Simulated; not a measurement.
# Ru2O4, LDA +U: a self-consistent calculation at fixed positions

Program: an electronic-structure code (development build), plane waves with its own PAW datasets. The cell is a known structure type with other elements put in, at an estimated volume. It was generated, and needn't be a real material.

## Input

Lengths are in Å, energies in eV and positions fractional. Keys for the starting density, mixing and convergence are left out.

```yaml
crystal:
  lattice:
    - [4.56422682, 0.0, 0.0]
    - [0.0, 4.56422682, 0.0]
    - [0.0, 0.0, 3.00030215]
  atoms:
    - { symbol: Ru, position: [0.0, 0.0, 0.0], spin: 4.0 }
    - { symbol: Ru, position: [0.5, 0.5, 0.5], spin: 4.0 }
    - { symbol: O, position: [0.304, 0.304, 0.0] }
    - { symbol: O, position: [0.696, 0.696, 0.0] }
    - { symbol: O, position: [0.804, 0.196, 0.5] }
    - { symbol: O, position: [0.196, 0.804, 0.5] }
kpoints:
  mp_grid: { grid: [4, 4, 6], shift: [0.0, 0.0, 0.5] }
magnetization:
  spin_polarized: true
scf:
  occupations: { method: fermi_dirac }
hamiltonian:
  pseudopotentials: { kind: paw }
  xc: lda
  hubbard:
    projectors: all-electron-ortho-atomic
    sites: [{ species: Ru, l: d, u_eff: 1.97 }]
basis:
  ecutwfc: 420
```

## Result

- Free energy: -13730.4805 eV per cell, -2288.4134 eV per atom (its zero depends on the PAW datasets)
- Energy extrapolated to zero smearing: -13730.4341 eV per cell
- Valence electrons: 56
- k-points at the start of the run: 18
- Spin: collinear, with every site's spin moment under 0.01 μB

Electrons near each atom are the smooth valence density's integral over a sphere (radii in Å: Ru 1.40, O 0.95). The spheres may overlap, only waves up to 11 Å⁻¹ are summed, and the values aren't ionic charges.

| Atom | Electrons |
|---|---|
| Ru 1 | 15.96 |
| Ru 2 | 15.96 |
| O 3 | 5.72 |
| O 4 | 5.72 |
| O 5 | 5.72 |
| O 6 | 5.72 |

Long-wave Fourier components of the smooth valence density, as its integral over the cell times exp(-iG·r), in electrons:

| h k l | d, Å | Re | Im |
|---|---|---|---|
| 1 1 0 | 3.227 | 22.2 | 0.00 |
| 1 -1 0 | 3.227 | 22.2 | 0.00 |
| 0 1 1 | 2.507 | 10.7 | 0.00 |
| 0 1 -1 | 2.507 | 10.7 | 0.00 |
| 1 0 1 | 2.507 | 10.7 | 0.00 |
| 1 0 -1 | 2.507 | 10.7 | 0.00 |
| 0 2 0 | 2.282 | 3.29 | 0.00 |
| 2 0 0 | 2.282 | 3.29 | 0.00 |
| 1 1 1 | 2.197 | -11.8 | 0.00 |
| 1 1 -1 | 2.197 | -11.8 | 0.00 |
| 1 -1 1 | 2.197 | 11.8 | 0.00 |
| 1 -1 -1 | 2.197 | 11.8 | 0.00 |
| 1 2 0 | 2.041 | 7.32 | 0.00 |
| 1 -2 0 | 2.041 | -7.32 | 0.00 |

This state isn't known to be the ground state.
